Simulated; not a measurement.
# Tb2Mg2, PBE +U: a self-consistent calculation at fixed positions

Program: an electronic-structure code (development build), plane waves with its own PAW datasets. The cell matches entry 1522842 of the Crystallography Open Database, at 0.968 times its volume per atom.

## Input

Lengths are in Å, energies in eV and positions fractional. Keys for the starting density, mixing and convergence are left out.

```yaml
crystal:
  lattice:
    - [3.73737745, 3.73737745, 0.0]
    - [3.73737745, -3.73737745, 0.0]
    - [0.0, 0.0, 3.73737745]
  atoms:
    - { symbol: Tb, position: [0.0, 0.5, 0.5] }
    - { symbol: Tb, position: [0.5, 0.0, 0.5] }
    - { symbol: Mg, position: [0.0, 0.0, 0.0] }
    - { symbol: Mg, position: [0.5, 0.5, 0.0] }
kpoints:
  mp_grid: { grid: [4, 4, 5], shift: [0.0, 0.0, 0.5] }
magnetization:
  spin_polarized: true
scf:
  occupations: { method: fermi_dirac, width: 0.1042 }
hamiltonian:
  pseudopotentials: { kind: paw }
  xc: pbe
  hubbard:
    projectors: all-electron-ortho-atomic
    sites: [{ species: Tb, l: f, u: 7.78, j: 0.47 }]
basis:
  ecutwfc: 420
```

## Result

- Free energy: -23734.7847 eV per cell, -5933.6962 eV per atom (its zero depends on the PAW datasets)
- Energy extrapolated to zero smearing: -23734.7305 eV per cell
- Valence electrons: 58
- k-points at the start of the run: 18
- Spin: collinear
- Total spin moment of the cell: about 13.5 μB

Electrons near each atom are the smooth valence density's integral over a sphere (radii in Å: Tb 1.40, Mg 1.40). The spheres may overlap, only waves up to 11 Å⁻¹ are summed, and the values aren't ionic charges. The spin moments are the program's own, from other spheres that don't overlap.

| Atom | Electrons | Spin moment, μB |
|---|---|---|
| Tb 1 | 16.71 | 6.32 |
| Tb 2 | 16.71 | 6.32 |
| Mg 3 | 9.01 | 0.05 |
| Mg 4 | 9.01 | 0.05 |

Long-wave Fourier components of the smooth valence density, as its integral over the cell times exp(-iG·r), in electrons:

| h k l | d, Å | Re | Im |
|---|---|---|---|
| 0 0 1 | 3.737 | -11.0 | 0.00 |
| 1 1 0 | 3.737 | -11.0 | 0.00 |
| 1 -1 0 | 3.737 | -11.0 | 0.00 |
| 0 2 0 | 2.643 | 33.9 | 0.00 |
| 1 1 1 | 2.643 | 33.9 | 0.00 |
| 1 1 -1 | 2.643 | 33.9 | 0.00 |
| 1 -1 1 | 2.643 | 33.9 | 0.00 |
| 1 -1 -1 | 2.643 | 33.9 | 0.00 |
| 2 0 0 | 2.643 | 33.9 | 0.00 |
| 0 2 1 | 2.158 | -4.84 | 0.00 |
| 0 2 -1 | 2.158 | -4.84 | 0.00 |
| 2 0 1 | 2.158 | -4.84 | 0.00 |
| 2 0 -1 | 2.158 | -4.84 | 0.00 |
| 0 0 2 | 1.869 | 24.9 | 0.00 |

This state isn't known to be the ground state. An open f shell has many self-consistent states, and a run often ends in a higher one.
